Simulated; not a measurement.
# Ga2Sb, HSE06: a self-consistent calculation at fixed positions

Program: an electronic-structure code (development build), plane waves with its own PAW datasets. The cell is a crystal's, with a point defect. It was generated, and needn't be a real material.

## Input

Lengths are in Å, energies in eV and positions fractional. Keys for the starting density, mixing and convergence are left out.

```yaml
crystal:
  lattice:
    - [-2.98631, -0.002384, 2.975035]
    - [2.987654, 0.011486, 2.976378]
    - [0.01387, 5.939384, 0.009101]
  atoms:
    - { symbol: Ga, position: [0.028699, 0.984235, 0.020117] }
    - { symbol: Ga, position: [0.498024, 0.537551, 0.527736] }
    - { symbol: Sb, position: [0.982792, 0.521919, 0.228451] }
kpoints:
  mp_grid: { grid: [3, 3, 2], shift: [0, 0, 0] }
magnetization:
  spin_polarized: false
scf:
  occupations: { method: cold, width: 0.1205 }
hamiltonian:
  pseudopotentials: { kind: paw }
  xc: hse06
basis:
  ecutwfc: 420
```

## Result

The hybrid ran on the mesh above. Its free energy and density were then corrected to a 4×4×3 mesh, by adding the change that a PBE run showed between the two meshes.

- Free energy: -14053.4523 eV per cell, -4684.4841 eV per atom (its zero depends on the PAW datasets)
- Valence electrons: 41
- k-points at the start of the run: 10
- Spin: not polarised

Electrons near each atom are the smooth valence density's integral over a sphere (radii in Å: Ga 1.40, Sb 1.40). The spheres may overlap, only waves up to 11 Å⁻¹ are summed, and the values aren't ionic charges.

| Atom | Electrons |
|---|---|
| Ga 1 | 12.02 |
| Ga 2 | 11.70 |
| Sb 3 | 13.30 |

Long-wave Fourier components of the smooth valence density, as its integral over the cell times exp(-iG·r), in electrons:

| h k l | d, Å | Re | Im |
|---|---|---|---|
| 0 0 1 | 5.939 | 1.85 | -12.1 |
| 0 1 0 | 4.217 | -10.9 | 5.04 |
| 1 0 0 | 4.215 | 10.9 | -0.84 |
| 0 1 1 | 3.447 | 18.6 | 5.76 |
| 1 0 -1 | 3.439 | 19.3 | 11.1 |
| 1 0 1 | 3.436 | 21.1 | -14.1 |
| 0 1 -1 | 3.430 | 16.4 | -7.91 |
| 1 -1 0 | 2.987 | 8.88 | -2.43 |
| 1 1 0 | 2.976 | 8.98 | -2.50 |
| 0 0 2 | 2.970 | 8.54 | -7.70 |
| 1 -1 -1 | 2.674 | 1.53 | -12.7 |
| 1 1 1 | 2.664 | -0.32 | 9.44 |
| 1 -1 1 | 2.663 | -3.62 | 3.42 |
| 1 1 -1 | 2.657 | -1.37 | -7.04 |

This state isn't known to be the ground state.
